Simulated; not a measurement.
# Lu, a composed functional: a self-consistent calculation at fixed positions

Program: an electronic-structure code (development build), plane waves with its own PAW datasets. The system is an isolated atom, molecule or cluster in a periodic box.

## Input

Lengths are in Å, energies in eV and positions fractional. Keys for the starting density, mixing and convergence are left out.

```yaml
crystal:
  lattice:
    - [9.586261, 0.0, 0.0]
    - [0.0, 10.298742, 0.0]
    - [0.0, 0.0, 10.74314]
  atoms:
    - { symbol: Lu, position: [0.978095, 0.055759, 0.889679] }
kpoints:
  mp_grid: { grid: [1, 1, 1], shift: [0.0, 0.0, 0.0] }
magnetization:
  spin_polarized: false
scf:
  occupations: { method: gaussian, width: 0.0237 }
  lower_state_search: "off"
hamiltonian:
  pseudopotentials: { kind: paw }
  xc: { exchange: { b88: 0.1, rpw86: 0.9 }, correlation: pbesol }
basis:
  ecutwfc: 420
```

## Result

- Free energy: -14809.2734 eV per cell, -14809.2734 eV per atom (its zero depends on the PAW datasets)
- Energy extrapolated to zero smearing: -14809.2627 eV per cell
- Valence electrons: 25
- k-points at the start of the run: 1
- Spin: not polarised

Electrons near each atom are the smooth valence density's integral over a sphere (radii in Å: Lu 1.40). The spheres may overlap, only waves up to 11 Å⁻¹ are summed, and the values aren't ionic charges.

| Atom | Electrons |
|---|---|
| Lu 1 | 22.70 |

Long-wave Fourier components of the smooth valence density, as its integral over the cell times exp(-iG·r), in electrons:

| h k l | d, Å | Re | Im |
|---|---|---|---|
| 0 0 1 | 10.743 | 18.4 | 15.3 |
| 0 1 0 | 10.299 | 22.4 | -8.20 |
| 1 0 0 | 9.586 | 23.5 | 3.25 |
| 0 1 1 | 7.434 | 21.6 | 7.73 |
| 0 1 -1 | 7.434 | 11.6 | -19.9 |
| 1 0 1 | 7.153 | 15.4 | 16.9 |
| 1 0 -1 | 7.153 | 19.4 | -12.0 |
| 1 1 0 | 7.017 | 22.2 | -4.81 |
| 1 -1 0 | 7.017 | 20.1 | 10.7 |
| 1 1 1 | 5.875 | 19.5 | 10.2 |
| 1 1 -1 | 5.875 | 13.6 | -17.3 |
| 1 -1 1 | 5.875 | 8.35 | 20.3 |
| 1 -1 -1 | 5.875 | 21.5 | -4.48 |
| 0 0 2 | 5.372 | 3.96 | 21.2 |

This state isn't known to be the ground state.
